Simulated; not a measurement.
# Cu3VSe3, r2SCAN: a self-consistent calculation at fixed positions

Program: an electronic-structure code (development build), plane waves with its own PAW datasets. The cell is a crystal's, with a point defect. It was generated, and needn't be a real material.

## Input

Lengths are in Å, energies in eV and positions fractional. Keys for the starting density, mixing and convergence are left out.

```yaml
crystal:
  lattice:
    - [5.742954, -0.025151, -0.170221]
    - [-0.025151, 5.733889, -0.002645]
    - [-0.170221, -0.002645, 5.653617]
  atoms:
    - { symbol: Cu, position: [0.026954, 0.506179, 0.523045] }
    - { symbol: Cu, position: [0.50952, 0.032436, 0.494019] }
    - { symbol: Cu, position: [0.52364, 0.502628, 0.97318] }
    - { symbol: V, position: [0.491203, 0.489287, 0.485] }
    - { symbol: Se, position: [0.270252, 0.253931, 0.2496] }
    - { symbol: Se, position: [0.739723, 0.743803, 0.264213] }
    - { symbol: Se, position: [0.756885, 0.254478, 0.766308] }
kpoints:
  mp_grid: { grid: [3, 3, 3], shift: [0.5, 0.0, 0.0] }
magnetization:
  spin_polarized: false
scf:
  occupations: { method: fermi_dirac }
  lower_state_search: "off"
hamiltonian:
  pseudopotentials: { kind: paw }
  xc: r2scan
total_charge: 2
basis:
  ecutwfc: 500
```

## Result

- Free energy: -39256.4966 eV per cell, -5608.0709 eV per atom (its zero depends on the PAW datasets)
- Energy extrapolated to zero smearing: -39256.4172 eV per cell
- Valence electrons: 116
- k-points at the start of the run: 14
- Spin: not polarised

Electrons near each atom are the smooth valence density's integral over a sphere (radii in Å: Cu 1.40, V 1.40, Se 1.40). The spheres may overlap, only waves up to 11 Å⁻¹ are summed, and the values aren't ionic charges.

| Atom | Electrons |
|---|---|
| Cu 1 | 18.10 |
| Cu 2 | 18.38 |
| Cu 3 | 18.28 |
| V 4 | 12.10 |
| Se 5 | 15.03 |
| Se 6 | 14.89 |
| Se 7 | 14.87 |

Long-wave Fourier components of the smooth valence density, as its integral over the cell times exp(-iG·r), in electrons:

| h k l | d, Å | Re | Im |
|---|---|---|---|
| 1 0 0 | 5.735 | -30.6 | 14.4 |
| 0 1 0 | 5.734 | -30.1 | -17.5 |
| 0 0 1 | 5.646 | -28.2 | -10.4 |
| 1 0 -1 | 4.149 | 7.28 | 0.52 |
| 1 -1 0 | 4.073 | 6.58 | -3.49 |
| 1 1 0 | 4.037 | -18.2 | 5.86 |
| 0 1 -1 | 4.026 | -18.2 | 5.44 |
| 0 1 1 | 4.020 | 6.32 | -2.89 |
| 1 0 1 | 3.909 | -17.9 | 8.78 |
| 1 -1 -1 | 3.370 | 34.7 | 32.8 |
| 1 1 -1 | 3.353 | 36.0 | -45.0 |
| 1 -1 1 | 3.240 | 32.4 | -35.3 |
| 1 1 1 | 3.219 | 38.7 | 23.2 |
| 2 0 0 | 2.868 | 18.0 | -7.75 |

This state isn't known to be the ground state.
